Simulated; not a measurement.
# Cu2Te2, r2SCAN +U with spin-orbit coupling: a self-consistent calculation at fixed positions

Program: an electronic-structure code (development build), plane waves with its own PAW datasets. The cell is strained, with displaced atoms. It was generated, and needn't be a real material.

## Input

Lengths are in Å, energies in eV and positions fractional. Keys for the starting density, mixing and convergence are left out.

```yaml
crystal:
  lattice:
    - [3.045362, 0.083462, 0.029834]
    - [0.108231, 4.036177, 0.034082]
    - [0.06602, 0.05816, 6.914242]
  atoms:
    - { symbol: Cu, position: [0.907283, 0.544581, 0.457108], spin: 1, spin_axis: [0.00955, 0.00841, 0.99992] }
    - { symbol: Cu, position: [0.519288, 0.027438, 0.502812], spin: 1, spin_axis: [0.00955, 0.00841, 0.99992] }
    - { symbol: Te, position: [0.989013, 0.045402, 0.22418] }
    - { symbol: Te, position: [0.518257, 0.490901, 0.749349] }
kpoints:
  mp_grid: { grid: [6, 5, 3], shift: [0.0, 0.5, 0.5] }
magnetization:
  noncollinear: true
  spin_orbit: true
scf:
  occupations: { method: fermi_dirac }
hamiltonian:
  pseudopotentials: { kind: paw_fr }
  xc: r2scan
  hubbard:
    projectors: all-electron-ortho-atomic
    sites: [{ species: Cu, l: d, u_eff: 4.76 }]
basis:
  ecutwfc: 500
```

## Result

- Free energy: -27224.4937 eV per cell, -6806.1234 eV per atom (its zero depends on the PAW datasets)
- Energy extrapolated to zero smearing: -27224.4726 eV per cell
- Valence electrons: 70
- k-points at the start of the run: 90
- Spin: spinor wavefunctions, with every site's spin moment under 0.01 μB

Electrons near each atom are the smooth valence density's integral over a sphere (radii in Å: Cu 1.40, Te 1.40). The spheres may overlap, only waves up to 11 Å⁻¹ are summed, and the values aren't ionic charges.

| Atom | Electrons |
|---|---|
| Cu 1 | 19.03 |
| Cu 2 | 19.04 |
| Te 3 | 14.27 |
| Te 4 | 14.22 |

Eigenvalues of the Hubbard occupation matrices (spin and orbital together):

- Cu 1 3d: 0.97 0.97 0.98 0.98 0.99 0.99 0.99 0.99 0.99 0.99
- Cu 2 3d: 0.97 0.97 0.98 0.98 0.98 0.98 0.99 0.99 0.99 0.99

Long-wave Fourier components of the smooth valence density, as its integral over the cell times exp(-iG·r), in electrons:

| h k l | d, Å | Re | Im |
|---|---|---|---|
| 0 0 1 | 6.913 | -33.0 | -4.27 |
| 0 1 0 | 4.031 | -0.05 | -2.19 |
| 0 1 1 | 3.507 | -0.37 | -18.2 |
| 0 1 -1 | 3.458 | 1.88 | 14.2 |
| 0 0 2 | 3.456 | 8.37 | 3.98 |
| 1 0 0 | 3.042 | -2.29 | 11.7 |
| 1 0 1 | 2.803 | 5.77 | -30.1 |
| 1 0 -1 | 2.765 | 2.47 | 11.5 |
| 0 1 2 | 2.645 | 0.14 | -6.07 |
| 0 1 -2 | 2.603 | 5.63 | 13.1 |
| 1 1 0 | 2.494 | -9.88 | -2.25 |
| 1 -1 0 | 2.367 | -6.97 | -9.15 |
| 1 1 1 | 2.365 | 23.1 | 3.03 |
| 1 1 -1 | 2.327 | 27.2 | -3.55 |

This state isn't known to be the ground state.
